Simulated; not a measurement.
# V4Co4Si4, PBE: a self-consistent calculation at fixed positions

Program: an electronic-structure code (development build), plane waves with its own PAW datasets. The cell is strained, with displaced atoms. It was generated, and needn't be a real material.

## Input

Lengths are in Å, energies in eV and positions fractional. Keys for the starting density, mixing and convergence are left out.

```yaml
crystal:
  lattice:
    - [5.975254, -0.04745, -0.001778]
    - [-0.028663, 3.629723, -0.100433]
    - [-0.002047, -0.19146, 6.795597]
  atoms:
    - { symbol: V, position: [0.043703, 0.230634, 0.827807] }
    - { symbol: V, position: [0.473464, 0.727116, 0.318454] }
    - { symbol: V, position: [0.522042, 0.252459, 0.667796] }
    - { symbol: V, position: [0.979925, 0.723655, 0.171316] }
    - { symbol: Co, position: [0.142063, 0.242438, 0.431614] }
    - { symbol: Co, position: [0.353848, 0.735647, 0.944099] }
    - { symbol: Co, position: [0.615745, 0.264686, 0.065704] }
    - { symbol: Co, position: [0.86847, 0.726697, 0.553025] }
    - { symbol: Si, position: [0.254031, 0.238132, 0.121278] }
    - { symbol: Si, position: [0.224676, 0.737136, 0.632813] }
    - { symbol: Si, position: [0.744785, 0.287311, 0.356768] }
    - { symbol: Si, position: [0.719698, 0.764569, 0.878723] }
kpoints:
  mp_grid: { grid: [3, 5, 3], shift: [0.5, 0.0, 0.0] }
magnetization:
  spin_polarized: false
scf:
  occupations: { method: fermi_dirac }
  lower_state_search: "off"
hamiltonian:
  pseudopotentials: { kind: paw }
  xc: pbe
basis:
  ecutwfc: 420
```

## Result

- Free energy: -34703.3475 eV per cell, -2891.9456 eV per atom (its zero depends on the PAW datasets)
- Energy extrapolated to zero smearing: -34703.2093 eV per cell
- Valence electrons: 136
- k-points at the start of the run: 23
- Spin: not polarised

Electrons near each atom are the smooth valence density's integral over a sphere (radii in Å: V 1.40, Co 1.39, Si 1.40). The spheres may overlap, only waves up to 11 Å⁻¹ are summed, and the values aren't ionic charges.

| Atom | Electrons |
|---|---|
| V 1 | 12.34 |
| V 2 | 12.39 |
| V 3 | 12.24 |
| V 4 | 12.35 |
| Co 5 | 17.24 |
| Co 6 | 17.48 |
| Co 7 | 17.52 |
| Co 8 | 17.26 |
| Si 9 | 4.40 |
| Si 10 | 4.20 |
| Si 11 | 4.30 |
| Si 12 | 3.98 |

Long-wave Fourier components of the smooth valence density, as the integral over the cell of the density times exp(-iG·r), in electrons:

| h k l | d, Å | Re | Im |
|---|---|---|---|
| 0 0 1 | 6.788 | 0.89 | -2.91 |
| 1 0 0 | 5.975 | -1.28 | -4.73 |
| 1 0 -1 | 4.488 | -18.6 | -3.45 |
| 1 0 1 | 4.482 | -17.0 | -1.53 |
| 0 1 0 | 3.625 | -6.09 | -0.27 |
| 0 0 2 | 3.394 | 17.7 | -0.36 |
| 0 1 -1 | 3.275 | -7.63 | -2.13 |
| 0 1 1 | 3.126 | 7.30 | 3.15 |
| 1 -1 0 | 3.121 | 3.11 | -4.94 |
| 1 1 0 | 3.078 | 0.15 | 0.51 |
| 2 0 0 | 2.987 | 21.1 | -2.78 |
| 1 0 -2 | 2.953 | -26.0 | -3.09 |
| 1 0 2 | 2.949 | 26.4 | 2.65 |
| 1 -1 1 | 2.888 | -27.7 | 2.38 |

This state isn't known to be the ground state. Spin polarisation was switched off, and a magnetic state may lie much lower.
